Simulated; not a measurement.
# Se4Na4K4, r2SCAN: a self-consistent calculation at fixed positions

Program: an electronic-structure code (development build), plane waves with its own PAW datasets. The cell is strained, with displaced atoms. It was generated, and needn't be a real material.

## Input

Lengths are in Å, energies in eV and positions fractional. Keys for the starting density, mixing and convergence are left out.

```yaml
crystal:
  lattice:
    - [8.207166, -0.026585, 0.0561]
    - [-0.015882, 5.017172, -3.3e-05]
    - [0.060191, -6.0e-05, 8.73879]
  atoms:
    - { symbol: Se, position: [0.229636, 0.242146, 0.389797] }
    - { symbol: Se, position: [0.271293, 0.734196, 0.893108] }
    - { symbol: Se, position: [0.709981, 0.25031, 0.097773] }
    - { symbol: Se, position: [0.772246, 0.751979, 0.587751] }
    - { symbol: Na, position: [0.346587, 0.25515, 0.079594] }
    - { symbol: Na, position: [0.159486, 0.757144, 0.57855] }
    - { symbol: Na, position: [0.861002, 0.271213, 0.421008] }
    - { symbol: Na, position: [0.652702, 0.735701, 0.920146] }
    - { symbol: K, position: [0.464206, 0.224576, 0.682632] }
    - { symbol: K, position: [0.018537, 0.740714, 0.172373] }
    - { symbol: K, position: [0.980589, 0.248418, 0.813416] }
    - { symbol: K, position: [0.507411, 0.739682, 0.321931] }
kpoints:
  mp_grid: { grid: [3, 4, 2], shift: [0.0, 0.0, 0.5] }
magnetization:
  spin_polarized: false
scf:
  occupations: { method: gaussian, width: 0.0253 }
  lower_state_search: "off"
hamiltonian:
  pseudopotentials: { kind: paw }
  xc: r2scan
basis:
  ecutwfc: 500
```

## Result

- Free energy: -34052.3235 eV per cell, -2837.6936 eV per atom (its zero depends on the PAW datasets)
- Energy extrapolated to zero smearing: -34052.3235 eV per cell
- Valence electrons: 136
- k-points at the start of the run: 12
- Spin: not polarised

Electrons near each atom are the smooth valence density's integral over a sphere (radii in Å: Se 1.40, Na 1.40, K 1.40). The spheres may overlap, only waves up to 11 Å⁻¹ are summed, and the values aren't ionic charges.

| Atom | Electrons |
|---|---|
| Se 1 | 15.04 |
| Se 2 | 15.03 |
| Se 3 | 15.01 |
| Se 4 | 15.01 |
| Na 5 | 8.26 |
| Na 6 | 8.24 |
| Na 7 | 8.25 |
| Na 8 | 8.24 |
| K 9 | 7.83 |
| K 10 | 7.83 |
| K 11 | 7.82 |
| K 12 | 7.83 |

Long-wave Fourier components of the smooth valence density, as the integral over the cell of the density times exp(-iG·r), in electrons:

| h k l | d, Å | Re | Im |
|---|---|---|---|
| 0 0 1 | 8.738 | -0.32 | -0.67 |
| 1 0 0 | 8.207 | -1.38 | -2.36 |
| 1 0 1 | 6.023 | -11.3 | 0.74 |
| 1 0 -1 | 5.941 | -12.0 | -0.65 |
| 0 1 0 | 5.017 | -1.87 | 0.04 |
| 0 0 2 | 4.369 | 15.8 | 1.21 |
| 0 1 1 | 4.351 | -24.8 | -0.40 |
| 0 1 -1 | 4.351 | 20.1 | -2.38 |
| 1 -1 0 | 4.293 | 0.26 | -1.53 |
| 1 1 0 | 4.268 | -1.32 | -0.06 |
| 2 0 0 | 4.103 | -34.5 | 0.22 |
| 1 0 2 | 3.879 | 25.4 | 5.83 |
| 1 -1 1 | 3.864 | -21.8 | -2.16 |
| 1 1 1 | 3.846 | 21.8 | 5.58 |

This state isn't known to be the ground state.
